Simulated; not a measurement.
# As2I6, r2SCAN: a self-consistent calculation at fixed positions

Program: an electronic-structure code (development build), plane waves with its own PAW datasets. The cell is a known structure type with other elements put in, at an estimated volume. It was generated, and needn't be a real material.

## Input

Lengths are in Å, energies in eV and positions fractional. Keys for the starting density, mixing and convergence are left out.

```yaml
crystal:
  lattice:
    - [3.62928, 6.286091, 0.0]
    - [-3.62928, 6.286091, 0.0]
    - [0.0, -4.190727, 6.669454]
  atoms:
    - { symbol: As, position: [0.1667, 0.1667, 0.5001] }
    - { symbol: As, position: [0.8333, 0.8333, 0.4999] }
    - { symbol: I, position: [0.422, 0.0785, 0.2415] }
    - { symbol: I, position: [0.741, 0.422, 0.2415] }
    - { symbol: I, position: [0.0785, 0.741, 0.2415] }
    - { symbol: I, position: [0.578, 0.9215, 0.7585] }
    - { symbol: I, position: [0.259, 0.578, 0.7585] }
    - { symbol: I, position: [0.9215, 0.259, 0.7585] }
kpoints:
  mp_grid: { grid: [3, 3, 3], shift: [0.0, 0.0, 0.0] }
magnetization:
  spin_polarized: false
scf:
  occupations: { method: gaussian, width: 0.2782 }
  lower_state_search: "off"
hamiltonian:
  pseudopotentials: { kind: paw }
  xc: r2scan
basis:
  ecutwfc: 500
```

## Result

- Free energy: -54898.4847 eV per cell, -6862.3106 eV per atom (its zero depends on the PAW datasets)
- Energy extrapolated to zero smearing: -54898.4847 eV per cell
- Valence electrons: 132
- k-points at the start of the run: 6
- Spin: not polarised

Electrons near each atom are the smooth valence density's integral over a sphere (radii in Å: As 1.40, I 1.40). The spheres may overlap, only waves up to 11 Å⁻¹ are summed, and the values aren't ionic charges.

| Atom | Electrons |
|---|---|
| As 1 | 13.51 |
| As 2 | 13.51 |
| I 3 | 14.99 |
| I 4 | 14.99 |
| I 5 | 14.99 |
| I 6 | 14.99 |
| I 7 | 14.99 |
| I 8 | 14.99 |

Long-wave Fourier components of the smooth valence density, as its integral over the cell times exp(-iG·r), in electrons:

| h k l | d, Å | Re | Im |
|---|---|---|---|
| 0 0 1 | 6.670 | -22.1 | 0.00 |
| 0 1 0 | 5.997 | 11.4 | 0.00 |
| 1 1 -1 | 5.997 | 11.4 | 0.00 |
| 1 0 0 | 5.997 | 11.4 | 0.00 |
| 0 1 -1 | 5.323 | -14.3 | 0.00 |
| 1 0 -1 | 5.323 | -14.3 | 0.00 |
| 1 1 0 | 5.323 | -14.3 | 0.00 |
| 0 1 1 | 3.914 | -10.0 | 0.00 |
| 1 0 1 | 3.914 | -10.0 | 0.00 |
| 1 1 -2 | 3.914 | -10.0 | 0.00 |
| 1 2 -1 | 3.629 | -12.8 | 0.00 |
| 2 1 -1 | 3.629 | -12.8 | 0.00 |
| 1 -1 0 | 3.629 | -12.8 | 0.00 |
| 0 1 -2 | 3.376 | 11.7 | 0.00 |

This state isn't known to be the ground state.
